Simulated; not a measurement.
# InNSc3, r2SCAN: a self-consistent calculation at fixed positions

Program: an electronic-structure code (development build), plane waves with its own PAW datasets. The cell is a known structure type with other elements put in, at an estimated volume, with no exact symmetry. It was generated, and needn't be a real material.

## Input

Lengths are in Å, energies in eV and positions fractional. Keys for the starting density, mixing and convergence are left out.

```yaml
crystal:
  lattice:
    - [4.42907889, 0.03474415, -0.04649466]
    - [0.03474415, 4.43650373, 0.04344243]
    - [-0.04649466, 0.04344243, 4.50360698]
  atoms:
    - { symbol: In, position: [0.992059, 0.997947, 0.998113] }
    - { symbol: "N", position: [0.502172, 0.492803, 0.490484] }
    - { symbol: Sc, position: [0.50501, 0.498523, 0.991794] }
    - { symbol: Sc, position: [0.000953, 0.503788, 0.493545] }
    - { symbol: Sc, position: [0.497289, 0.998653, 0.506247] }
kpoints:
  mp_grid: { grid: [4, 4, 4], shift: [0.0, 0.0, 0.0] }
magnetization:
  spin_polarized: false
scf:
  occupations: { method: fermi_dirac, width: 0.0304 }
  lower_state_search: "off"
hamiltonian:
  pseudopotentials: { kind: paw }
  xc: r2scan
basis:
  ecutwfc: 500
```

## Result

- Free energy: -12424.7507 eV per cell, -2484.9501 eV per atom (its zero depends on the PAW datasets)
- Energy extrapolated to zero smearing: -12424.7453 eV per cell
- Valence electrons: 51
- k-points at the start of the run: 36
- Spin: not polarised

Electrons near each atom are the smooth valence density's integral over a sphere (radii in Å: In 1.40, N 1.02, Sc 1.40). The spheres may overlap, only waves up to 11 Å⁻¹ are summed, and the values aren't ionic charges.

| Atom | Electrons |
|---|---|
| In 1 | 11.68 |
| N 2 | 4.96 |
| Sc 3 | 9.65 |
| Sc 4 | 9.69 |
| Sc 5 | 9.68 |

Long-wave Fourier components of the smooth valence density, as the integral over the cell of the density times exp(-iG·r), in electrons:

| h k l | d, Å | Re | Im |
|---|---|---|---|
| 0 0 1 | 4.502 | -2.50 | 0.28 |
| 0 1 0 | 4.436 | -2.49 | 0.13 |
| 1 0 0 | 4.428 | -2.50 | 0.63 |
| 0 1 1 | 3.191 | 5.04 | 0.50 |
| 1 0 -1 | 3.191 | 5.05 | 1.27 |
| 1 1 0 | 3.159 | 4.98 | 0.50 |
| 0 1 -1 | 3.129 | 4.96 | -0.49 |
| 1 0 1 | 3.124 | 4.93 | 0.15 |
| 1 -1 0 | 3.109 | 4.90 | -0.36 |
| 1 -1 -1 | 2.593 | 20.0 | 0.16 |
| 1 1 -1 | 2.587 | 19.9 | -0.02 |
| 1 1 1 | 2.585 | 19.9 | 0.35 |
| 1 -1 1 | 2.525 | 19.4 | 0.51 |
| 0 0 2 | 2.251 | 22.3 | 0.94 |

This state isn't known to be the ground state.
